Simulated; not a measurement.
# O7Zn2As2, r2SCAN: a self-consistent calculation at fixed positions

Program: an electronic-structure code (development build), plane waves with its own PAW datasets. The cell is a known structure type with other elements put in, at an estimated volume. It was generated, and needn't be a real material.

## Input

Lengths are in Å, energies in eV and positions fractional. Keys for the starting density, mixing and convergence are left out.

```yaml
crystal:
  lattice:
    - [3.319746, 4.235362, 0.0]
    - [3.319746, -4.235362, 0.0]
    - [1.122453, 0.0, -4.475274]
  atoms:
    - { symbol: O, position: [0.0, 0.0, 0.0] }
    - { symbol: O, position: [0.388, 0.078, 0.29] }
    - { symbol: O, position: [0.922, 0.612, 0.71] }
    - { symbol: O, position: [0.612, 0.922, 0.71] }
    - { symbol: O, position: [0.078, 0.388, 0.29] }
    - { symbol: Zn, position: [0.306, 0.694, 0.5] }
    - { symbol: Zn, position: [0.694, 0.306, 0.5] }
    - { symbol: As, position: [0.217, 0.217, 0.105] }
    - { symbol: As, position: [0.783, 0.783, 0.895] }
    - { symbol: O, position: [0.405, 0.405, 0.778] }
    - { symbol: O, position: [0.595, 0.595, 0.222] }
kpoints:
  mp_grid: { grid: [4, 4, 4], shift: [0.0, 0.0, 0.5] }
magnetization:
  spin_polarized: false
scf:
  occupations: { method: fermi_dirac, width: 0.0109 }
  lower_state_search: "off"
hamiltonian:
  pseudopotentials: { kind: paw }
  xc: r2scan
basis:
  ecutwfc: 500
```

## Result

- Free energy: -20357.2960 eV per cell, -1850.6633 eV per atom (its zero depends on the PAW datasets)
- Energy extrapolated to zero smearing: -20357.2960 eV per cell
- Valence electrons: 96
- k-points at the start of the run: 20
- Spin: not polarised

Electrons near each atom are the smooth valence density's integral over a sphere (radii in Å: O 0.95, Zn 1.40, As 1.40). The spheres may overlap, only waves up to 11 Å⁻¹ are summed, and the values aren't ionic charges.

| Atom | Electrons |
|---|---|
| O 1 | 6.13 |
| O 2 | 5.96 |
| O 3 | 5.96 |
| O 4 | 5.96 |
| O 5 | 5.96 |
| Zn 6 | 11.35 |
| Zn 7 | 11.35 |
| As 8 | 17.81 |
| As 9 | 17.81 |
| O 10 | 5.86 |
| O 11 | 5.86 |

Long-wave Fourier components of the smooth valence density, as its integral over the cell times exp(-iG·r), in electrons:

| h k l | d, Å | Re | Im |
|---|---|---|---|
| 0 1 0 | 5.127 | -4.36 | 0.00 |
| 1 0 0 | 5.127 | -4.36 | 0.00 |
| 0 0 1 | 4.475 | 0.89 | 0.00 |
| 1 -1 0 | 4.235 | 16.5 | 0.00 |
| 0 1 1 | 3.750 | -5.35 | 0.00 |
| 1 0 1 | 3.750 | -5.35 | 0.00 |
| 1 1 0 | 3.220 | -11.7 | 0.00 |
| 0 1 -1 | 3.088 | 28.8 | 0.00 |
| 1 0 -1 | 3.088 | 28.8 | 0.00 |
| 1 -1 1 | 3.076 | 36.4 | 0.00 |
| 1 -1 -1 | 3.076 | 36.4 | 0.00 |
| 1 1 1 | 2.980 | -38.1 | 0.00 |
| 1 -2 0 | 2.586 | 12.8 | 0.00 |
| 2 -1 0 | 2.586 | 12.8 | 0.00 |

This state isn't known to be the ground state.
